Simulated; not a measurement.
# LaSi2, PBE: a self-consistent calculation at fixed positions

Program: an electronic-structure code (development build), plane waves with its own PAW datasets. The cell is a known structure type with other elements put in, at an estimated volume. It was generated, and needn't be a real material.

## Input

Lengths are in Å, energies in eV and positions fractional. Keys for the starting density, mixing and convergence are left out.

```yaml
crystal:
  lattice:
    - [3.934376, 0.0, 0.0]
    - [-1.967188, 3.407275, 0.0]
    - [0.0, 0.0, 4.167516]
  atoms:
    - { symbol: La, position: [0.0, 0.0, 0.0] }
    - { symbol: Si, position: [0.3333, 0.6667, 0.5] }
    - { symbol: Si, position: [0.6666, 0.3333, 0.5] }
kpoints:
  mp_grid: { grid: [5, 5, 4], shift: [0.0, 0.0, 0.0] }
magnetization:
  spin_polarized: false
scf:
  occupations: { method: gaussian, width: 0.0965 }
  lower_state_search: "off"
hamiltonian:
  pseudopotentials: { kind: paw }
  xc: pbe
basis:
  ecutwfc: 420
```

## Result

- Free energy: -7523.2510 eV per cell, -2507.7503 eV per atom (its zero depends on the PAW datasets)
- Energy extrapolated to zero smearing: -7523.2437 eV per cell
- Valence electrons: 19
- k-points at the start of the run: 27
- Spin: not polarised

Electrons near each atom are the smooth valence density's integral over a sphere (radii in Å: La 1.40, Si 1.40). The spheres may overlap, only waves up to 11 Å⁻¹ are summed, and the values aren't ionic charges.

| Atom | Electrons |
|---|---|
| La 1 | 8.41 |
| Si 2 | 3.85 |
| Si 3 | 3.85 |

Long-wave Fourier components of the smooth valence density, as the integral over the cell of the density times exp(-iG·r), in electrons:

| h k l | d, Å | Re | Im |
|---|---|---|---|
| 0 0 1 | 4.168 | 2.11 | 0.00 |
| 0 1 0 | 3.407 | 3.40 | 0.00 |
| 1 0 0 | 3.407 | 3.40 | 0.00 |
| 1 -1 0 | 3.407 | 3.40 | 0.00 |
| 0 1 1 | 2.638 | 3.80 | 0.00 |
| 0 1 -1 | 2.638 | 3.80 | 0.00 |
| 1 0 1 | 2.638 | 3.80 | 0.00 |
| 1 0 -1 | 2.638 | 3.80 | 0.00 |
| 1 -1 1 | 2.638 | 3.80 | 0.00 |
| 1 -1 -1 | 2.638 | 3.80 | 0.00 |
| 0 0 2 | 2.084 | 1.78 | 0.00 |
| 1 1 0 | 1.967 | 1.30 | 0.00 |
| 1 -2 0 | 1.967 | 1.30 | 0.00 |
| 2 -1 0 | 1.967 | 1.30 | 0.00 |

This state isn't known to be the ground state.
